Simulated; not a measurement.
# S5In2Cr2, r2SCAN +U: a self-consistent calculation at fixed positions

Program: an electronic-structure code (development build), plane waves with its own PAW datasets. The cell is a known structure type with other elements put in, at an estimated volume. It was generated, and needn't be a real material.

## Input

Lengths are in Å, energies in eV and positions fractional. Keys for the starting density, mixing and convergence are left out.

```yaml
crystal:
  lattice:
    - [3.79472216, 0.0, 0.0]
    - [-1.89736108, 3.28632815, 0.0]
    - [-1.89736108, 1.09544272, 15.20188314]
  atoms:
    - { symbol: S, position: [0.607, 0.393, 0.821] }
    - { symbol: S, position: [0.469, 0.531, 0.407] }
    - { symbol: S, position: [0.744, 0.256, 0.232] }
    - { symbol: S, position: [0.005, 0.995, 0.015] }
    - { symbol: S, position: [0.868, 0.132, 0.604] }
    - { symbol: In, position: [0.106, 0.894, 0.318] }
    - { symbol: In, position: [0.921, 0.079, 0.763] }
    - { symbol: Cr, position: [0.691, 0.309, 0.073] }
    - { symbol: Cr, position: [0.521, 0.479, 0.563] }
kpoints:
  mp_grid: { grid: [6, 6, 2], shift: [0.5, 0.5, 0.0] }
magnetization:
  spin_polarized: false
scf:
  occupations: { method: cold, width: 0.0304 }
  lower_state_search: "off"
hamiltonian:
  pseudopotentials: { kind: paw }
  xc: r2scan
  hubbard:
    projectors: all-electron-ortho-atomic
    sites: [{ species: Cr, l: d, u: 5.87, j: 0.46 }]
basis:
  ecutwfc: 500
```

## Result

- Free energy: -22513.7462 eV per cell, -2501.5274 eV per atom (its zero depends on the PAW datasets)
- Energy extrapolated to zero smearing: -22513.7462 eV per cell
- Valence electrons: 84
- k-points at the start of the run: 24
- Spin: not polarised

Electrons near each atom are the smooth valence density's integral over a sphere (radii in Å: S 1.32, In 1.40, Cr 1.40). The spheres may overlap, only waves up to 11 Å⁻¹ are summed, and the values aren't ionic charges.

| Atom | Electrons |
|---|---|
| S 1 | 5.51 |
| S 2 | 5.50 |
| S 3 | 5.48 |
| S 4 | 5.50 |
| S 5 | 5.72 |
| In 6 | 11.50 |
| In 7 | 11.75 |
| Cr 8 | 13.18 |
| Cr 9 | 13.43 |

Eigenvalues of the Hubbard occupation matrices (for one spin):

- Cr 8 3d: 0.10 0.14 0.14 0.98 0.98
- Cr 9 3d: 0.13 0.13 0.16 0.98 0.98

Long-wave Fourier components of the smooth valence density, as its integral over the cell times exp(-iG·r), in electrons:

| h k l | d, Å | Re | Im |
|---|---|---|---|
| 0 0 1 | 15.202 | -4.99 | -0.54 |
| 0 0 2 | 7.601 | -1.82 | -7.06 |
| 0 0 3 | 5.067 | 6.51 | -5.98 |
| 0 0 4 | 3.800 | 4.65 | -34.9 |
| 0 1 0 | 3.278 | -0.15 | -15.9 |
| 1 0 0 | 3.278 | -0.15 | 15.9 |
| 1 -1 -1 | 3.278 | -0.16 | -15.9 |
| 0 1 1 | 3.253 | 11.9 | -9.41 |
| 1 -1 0 | 3.253 | 11.9 | -9.41 |
| 1 0 -1 | 3.253 | 11.9 | 9.41 |
| 0 1 -1 | 3.158 | 1.49 | -8.52 |
| 1 0 1 | 3.158 | 1.49 | 8.52 |
| 1 -1 -2 | 3.158 | 1.49 | -8.52 |
| 0 1 2 | 3.092 | -28.5 | 6.35 |

This state isn't known to be the ground state.
